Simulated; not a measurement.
# O, PBE: a self-consistent calculation at fixed positions

Program: an electronic-structure code (development build), plane waves with its own PAW datasets. The system is an isolated atom, molecule or cluster in a periodic box.

## Input

Lengths are in Å, energies in eV and positions fractional. Keys for the starting density, mixing and convergence are left out.

```yaml
crystal:
  lattice:
    - [9.645, 0.0, 0.0]
    - [0.0, 8.824936, 0.0]
    - [0.0, 0.0, 7.646639]
  atoms:
    - { symbol: O, position: [0.748724, 0.606691, 0.807313] }
kpoints:
  mp_grid: { grid: [1, 1, 1], shift: [0.0, 0.0, 0.0] }
magnetization:
  spin_polarized: false
scf:
  occupations: { method: fermi_dirac }
  lower_state_search: "off"
hamiltonian:
  pseudopotentials: { kind: paw }
  xc: pbe
basis:
  ecutwfc: 420
```

## Result

- Free energy: -560.3390 eV per cell, -560.3390 eV per atom (its zero depends on the PAW datasets)
- Energy extrapolated to zero smearing: -560.1481 eV per cell
- Valence electrons: 6
- k-points at the start of the run: 1
- Spin: not polarised

Electrons near each atom are the smooth valence density's integral over a sphere (radii in Å: O 0.95). The spheres may overlap, only waves up to 11 Å⁻¹ are summed, and the values aren't ionic charges.

| Atom | Electrons |
|---|---|
| O 1 | 5.00 |

Long-wave Fourier components of the smooth valence density, as its integral over the cell times exp(-iG·r), in electrons:

| h k l | d, Å | Re | Im |
|---|---|---|---|
| 1 0 0 | 9.645 | -0.05 | 5.77 |
| 0 1 0 | 8.825 | -4.49 | 3.56 |
| 0 0 1 | 7.647 | 1.99 | 5.29 |
| 1 1 0 | 6.511 | -3.40 | -4.35 |
| 1 -1 0 | 6.511 | 3.46 | -4.30 |
| 1 0 1 | 5.992 | -5.11 | 1.88 |
| 1 0 -1 | 5.992 | 5.08 | 1.96 |
| 0 1 1 | 5.779 | -4.63 | -2.78 |
| 0 1 -1 | 5.779 | 1.65 | 5.15 |
| 1 1 1 | 4.957 | 2.72 | -4.45 |
| 1 1 -1 | 4.957 | -4.97 | 1.55 |
| 1 -1 1 | 4.957 | 4.95 | 1.63 |
| 1 -1 -1 | 4.957 | -2.64 | -4.49 |
| 2 0 0 | 4.822 | -5.17 | -0.08 |

This state isn't known to be the ground state.
